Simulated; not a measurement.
# PdHgCl6Cs2, PBE: a self-consistent calculation at fixed positions

Program: an electronic-structure code (development build), plane waves with its own PAW datasets. The cell is strained, with displaced atoms. It was generated, and needn't be a real material.

## Input

Lengths are in Å, energies in eV and positions fractional. Keys for the starting density, mixing and convergence are left out.

```yaml
crystal:
  lattice:
    - [-0.002183, 7.360631, 0.028019]
    - [7.380256, -0.002183, -0.017255]
    - [3.70166, 3.658727, -5.350476]
  atoms:
    - { symbol: Pd, position: [0.994538, 0.02816, 0.972331] }
    - { symbol: Hg, position: [0.497821, 0.48373, 0.001709] }
    - { symbol: Cl, position: [0.287667, 0.289093, 0.430087] }
    - { symbol: Cl, position: [0.708035, 0.70601, 0.574164] }
    - { symbol: Cs, position: [0.752022, 0.235156, 0.504084] }
    - { symbol: Cs, position: [0.245712, 0.745022, 0.497511] }
    - { symbol: Cl, position: [0.209838, 0.216753, 0.003395] }
    - { symbol: Cl, position: [0.221587, 0.768788, 0.994537] }
    - { symbol: Cl, position: [0.793577, 0.768641, 0.995875] }
    - { symbol: Cl, position: [0.798937, 0.211348, 0.98905] }
kpoints:
  mp_grid: { grid: [3, 3, 4], shift: [0.5, 0.5, 0.0] }
magnetization:
  spin_polarized: false
scf:
  occupations: { method: fermi_dirac }
  lower_state_search: "off"
hamiltonian:
  pseudopotentials: { kind: paw }
  xc: pbe
basis:
  ecutwfc: 420
```

## Result

- Free energy: -38615.3624 eV per cell, -3861.5362 eV per atom (its zero depends on the PAW datasets)
- Energy extrapolated to zero smearing: -38615.3620 eV per cell
- Valence electrons: 98
- k-points at the start of the run: 19
- Spin: not polarised

Electrons near each atom are the smooth valence density's integral over a sphere (radii in Å: Pd 1.40, Hg 1.40, Cl 1.28, Cs 1.40). The spheres may overlap, only waves up to 11 Å⁻¹ are summed, and the values aren't ionic charges.

| Atom | Electrons |
|---|---|
| Pd 1 | 17.74 |
| Hg 2 | 18.64 |
| Cl 3 | 6.26 |
| Cl 4 | 6.25 |
| Cs 5 | 6.68 |
| Cs 6 | 6.68 |
| Cl 7 | 6.27 |
| Cl 8 | 6.20 |
| Cl 9 | 6.25 |
| Cl 10 | 6.59 |

Long-wave Fourier components of the smooth valence density, as its integral over the cell times exp(-iG·r), in electrons:

| h k l | d, Å | Re | Im |
|---|---|---|---|
| 0 1 1 | 6.091 | 0.13 | -1.24 |
| 1 0 0 | 6.088 | 1.76 | 0.02 |
| 0 1 0 | 6.064 | -0.28 | -4.28 |
| 1 0 1 | 6.045 | 0.71 | 3.11 |
| 0 0 1 | 5.356 | 32.4 | 3.30 |
| 1 -1 0 | 5.213 | 31.8 | 3.04 |
| 1 1 1 | 5.210 | 32.0 | 1.81 |
| 1 -1 -1 | 3.752 | 29.0 | -0.18 |
| 1 1 0 | 3.738 | 29.0 | -0.17 |
| 1 1 2 | 3.731 | 28.2 | 5.13 |
| 1 -1 1 | 3.719 | 27.7 | 3.34 |
| 0 2 1 | 3.690 | 27.6 | -0.71 |
| 2 0 1 | 3.680 | 28.6 | 4.38 |
| 1 0 -1 | 3.222 | 8.07 | -2.12 |

This state isn't known to be the ground state.
